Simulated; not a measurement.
# PtCoF6Pb4Pd2, r2SCAN: a self-consistent calculation at fixed positions

Program: an electronic-structure code (development build), plane waves with its own PAW datasets. The cell is a stack of two films. It was generated, and needn't be a real material.

## Input

Lengths are in Å, energies in eV and positions fractional. Keys for the starting density, mixing and convergence are left out.

```yaml
crystal:
  lattice:
    - [5.292752, -0.000385, 0.006328]
    - [-2.555367, -4.59551, 0.019041]
    - [0.011936, -0.047609, 9.968937]
  atoms:
    - { symbol: Pt, position: [0.932497, 0.764005, 0.142616] }
    - { symbol: Co, position: [0.598758, 0.141037, 0.346159] }
    - { symbol: F, position: [0.944096, 0.078039, 0.032557] }
    - { symbol: F, position: [0.194395, 0.699359, 0.058103] }
    - { symbol: F, position: [0.56611, 0.454588, 0.056226] }
    - { symbol: F, position: [0.871276, 0.412563, 0.262087] }
    - { symbol: F, position: [0.669141, 0.799341, 0.257991] }
    - { symbol: F, position: [0.247958, 0.008838, 0.250112] }
    - { symbol: Pb, position: [0.66582, 0.011302, 0.925996] }
    - { symbol: Pb, position: [0.014002, 0.660491, 0.73273] }
    - { symbol: Pb, position: [0.706876, 0.080037, 0.569411] }
    - { symbol: Pb, position: [0.353838, 0.368857, 0.730465] }
    - { symbol: Pd, position: [0.199643, 0.054656, 0.480799] }
    - { symbol: Pd, position: [0.69593, 0.534063, 0.480252] }
kpoints:
  mp_grid: { grid: [4, 4, 2], shift: [0.0, 0.0, 0.5] }
magnetization:
  spin_polarized: false
scf:
  occupations: { method: cold, width: 0.0781 }
  lower_state_search: "off"
hamiltonian:
  pseudopotentials: { kind: paw }
  xc: r2scan
basis:
  ecutwfc: 500
```

## Result

- Free energy: -84169.9340 eV per cell, -6012.1381 eV per atom (its zero depends on the PAW datasets)
- Energy extrapolated to zero smearing: -84169.9341 eV per cell
- Valence electrons: 169
- k-points at the start of the run: 16
- Spin: not polarised

Electrons near each atom are the smooth valence density's integral over a sphere (radii in Å: Pt 1.40, Co 1.39, F 0.96, Pb 1.40, Pd 1.40). The spheres may overlap, only waves up to 11 Å⁻¹ are summed, and the values aren't ionic charges.

| Atom | Electrons |
|---|---|
| Pt 1 | 17.96 |
| Co 2 | 17.88 |
| F 3 | 7.03 |
| F 4 | 6.85 |
| F 5 | 6.70 |
| F 6 | 6.84 |
| F 7 | 6.79 |
| F 8 | 6.83 |
| Pb 9 | 12.64 |
| Pb 10 | 12.10 |
| Pb 11 | 12.29 |
| Pb 12 | 12.09 |
| Pd 13 | 17.40 |
| Pd 14 | 17.46 |

Long-wave Fourier components of the smooth valence density, as its integral over the cell times exp(-iG·r), in electrons:

| h k l | d, Å | Re | Im |
|---|---|---|---|
| 0 0 1 | 9.969 | -17.5 | -20.5 |
| 0 0 2 | 4.984 | 9.78 | -6.94 |
| 1 0 0 | 4.626 | 0.10 | 26.4 |
| 0 1 0 | 4.596 | 16.9 | -0.22 |
| 1 -1 0 | 4.547 | 1.92 | -34.6 |
| 1 0 1 | 4.207 | 29.2 | -3.70 |
| 0 1 1 | 4.189 | 1.92 | 8.07 |
| 1 0 -1 | 4.185 | -0.50 | -2.21 |
| 0 1 -1 | 4.158 | -9.06 | 34.1 |
| 1 -1 -1 | 4.141 | 18.0 | 16.2 |
| 1 -1 1 | 4.133 | -18.7 | 23.5 |
| 1 0 2 | 3.402 | -11.3 | -13.8 |
| 0 1 2 | 3.395 | 32.7 | 6.05 |
| 1 0 -2 | 3.379 | 1.52 | 31.6 |

This state isn't known to be the ground state.
